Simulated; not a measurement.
# Co2TaO3, PBE with spin-orbit coupling: a self-consistent calculation at fixed positions

Program: an electronic-structure code (development build), plane waves with its own PAW datasets. The cell is a known structure type with other elements put in, then strained and with its atoms displaced. It was generated, and needn't be a real material.

## Input

Lengths are in Å, energies in eV and positions fractional. Keys for the starting density, mixing and convergence are left out.

```yaml
crystal:
  lattice:
    - [2.560847, 4.329723, 0.004365]
    - [-2.550844, 4.323948, -0.00412]
    - [0.005706, 9.5e-05, 3.433431]
  atoms:
    - { symbol: Co, position: [0.324459, 0.35278, 0.468186], spin: 3, spin_axis: [0.50908, 0.86072, 0.00087] }
    - { symbol: Co, position: [0.663333, 0.670255, 0.515105], spin: 3, spin_axis: [0.50908, 0.86072, 0.00087] }
    - { symbol: Ta, position: [0.009453, 0.006558, 0.011306] }
    - { symbol: O, position: [0.545313, 0.479529, 0.021699] }
    - { symbol: O, position: [0.486572, 0.985275, 0.002633] }
    - { symbol: O, position: [0.997009, 0.499998, 0.988089] }
kpoints:
  mp_grid: { grid: [4, 4, 5], shift: [0.0, 0.0, 0.5] }
magnetization:
  noncollinear: true
  spin_orbit: true
scf:
  occupations: { method: fermi_dirac }
hamiltonian:
  pseudopotentials: { kind: paw_fr }
  xc: pbe
basis:
  ecutwfc: 420
```

## Result

- Free energy: -21904.3803 eV per cell, -3650.7300 eV per atom (its zero depends on the PAW datasets)
- Energy extrapolated to zero smearing: -21904.3232 eV per cell
- Valence electrons: 65
- k-points at the start of the run: 80
- Spin: spinor wavefunctions
- Total spin moment of the cell: about (0.0, 0.0, 0.0) μB

Electrons near each atom are the smooth valence density's integral over a sphere (radii in Å: Co 1.39, Ta 1.40, O 0.95). The spheres may overlap, only waves up to 11 Å⁻¹ are summed, and the values aren't ionic charges. The spin moments are the program's own, under a smooth weight round each atom that overlaps its neighbours', so an atom can show some of a neighbour's spin and they needn't add up to the total.

| Atom | Electrons | Spin moment (x, y, z), μB |
|---|---|---|
| Co 1 | 16.10 | -0.10, 0.23, 2.12 |
| Co 2 | 16.23 | 0.10, -0.23, -2.11 |
| Ta 3 | 10.52 | 0.00, 0.00, -0.01 |
| O 4 | 5.55 | 0.00, 0.00, -0.02 |
| O 5 | 5.54 | 0.00, -0.01, -0.03 |
| O 6 | 5.54 | 0.00, 0.00, 0.01 |

Long-wave Fourier components of the smooth valence density, as its integral over the cell times exp(-iG·r), in electrons:

| h k l | d, Å | Re | Im |
|---|---|---|---|
| 1 0 0 | 4.406 | -10.0 | 0.04 |
| 0 1 0 | 4.397 | -11.9 | 0.56 |
| 1 1 0 | 4.327 | -9.90 | -2.26 |
| 0 0 1 | 3.433 | -4.84 | -2.28 |
| 1 0 1 | 2.712 | 9.94 | 1.82 |
| 0 1 -1 | 2.710 | 17.0 | -2.18 |
| 1 0 -1 | 2.704 | 15.8 | -0.18 |
| 0 1 1 | 2.702 | 11.1 | -0.83 |
| 1 1 1 | 2.690 | 15.2 | -2.92 |
| 1 1 -1 | 2.689 | 9.33 | -1.52 |
| 1 -1 0 | 2.556 | 23.7 | 0.79 |
| 2 1 0 | 2.515 | 24.1 | 1.78 |
| 1 2 0 | 2.510 | 23.8 | -4.02 |
| 2 0 0 | 2.203 | 2.78 | -2.48 |

This state isn't known to be the ground state.
